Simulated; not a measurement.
# SiTe, PBE: a self-consistent calculation at fixed positions

Program: an electronic-structure code (development build), plane waves with its own PAW datasets. The cell is a known structure type with other elements put in, then strained and with its atoms displaced. It was generated, and needn't be a real material.

## Input

Lengths are in Å, energies in eV and positions fractional. Keys for the starting density, mixing and convergence are left out.

```yaml
crystal:
  lattice:
    - [-0.055924, 2.906938, 2.875687]
    - [2.815733, -0.038894, 2.858657]
    - [2.846762, 2.920937, -0.069924]
  atoms:
    - { symbol: Si, position: [0.951542, 0.98923, 0.035742], spin: 0.5 }
    - { symbol: Te, position: [0.259081, 0.271743, 0.257328], spin: 0.5 }
kpoints:
  mp_grid: { grid: [5, 5, 5], shift: [0.5, 0.5, 0.5] }
magnetization:
  spin_polarized: true
scf:
  occupations: { method: fermi_dirac, width: 0.098 }
hamiltonian:
  pseudopotentials: { kind: paw }
  xc: pbe
basis:
  ecutwfc: 420
total_charge: -1.0
```

## Result

- Free energy: -7603.0428 eV per cell, -3801.5214 eV per atom (its zero depends on the PAW datasets)
- Energy extrapolated to zero smearing: -7603.0197 eV per cell
- Valence electrons: 21
- k-points at the start of the run: 63
- Spin: collinear, with every site's spin moment under 0.01 μB

Electrons near each atom are the smooth valence density's integral over a sphere (radii in Å: Si 1.40, Te 1.40). The spheres may overlap, only waves up to 11 Å⁻¹ are summed, and the values aren't ionic charges.

| Atom | Electrons |
|---|---|
| Si 1 | 3.88 |
| Te 2 | 14.61 |

Long-wave Fourier components of the smooth valence density, as its integral over the cell times exp(-iG·r), in electrons:

| h k l | d, Å | Re | Im |
|---|---|---|---|
| 0 0 1 | 3.390 | 0.99 | -10.7 |
| 1 0 0 | 3.369 | 0.82 | -9.80 |
| 0 1 0 | 3.341 | 0.07 | -10.0 |
| 1 1 1 | 3.282 | 3.74 | 9.96 |
| 1 0 1 | 2.933 | -8.11 | 1.04 |
| 1 1 0 | 2.901 | -8.01 | 2.14 |
| 0 1 1 | 2.858 | -7.90 | 1.47 |
| 0 1 -1 | 2.082 | 6.43 | -0.54 |
| 1 0 -1 | 2.067 | 6.36 | -0.02 |
| 1 -1 0 | 2.056 | 6.32 | 0.52 |
| 2 1 1 | 2.044 | 5.99 | -1.78 |
| 1 1 2 | 2.038 | 5.98 | -1.74 |
| 1 2 1 | 2.006 | 5.65 | -2.21 |
| 1 0 2 | 1.772 | 0.63 | 4.98 |

This state isn't known to be the ground state.
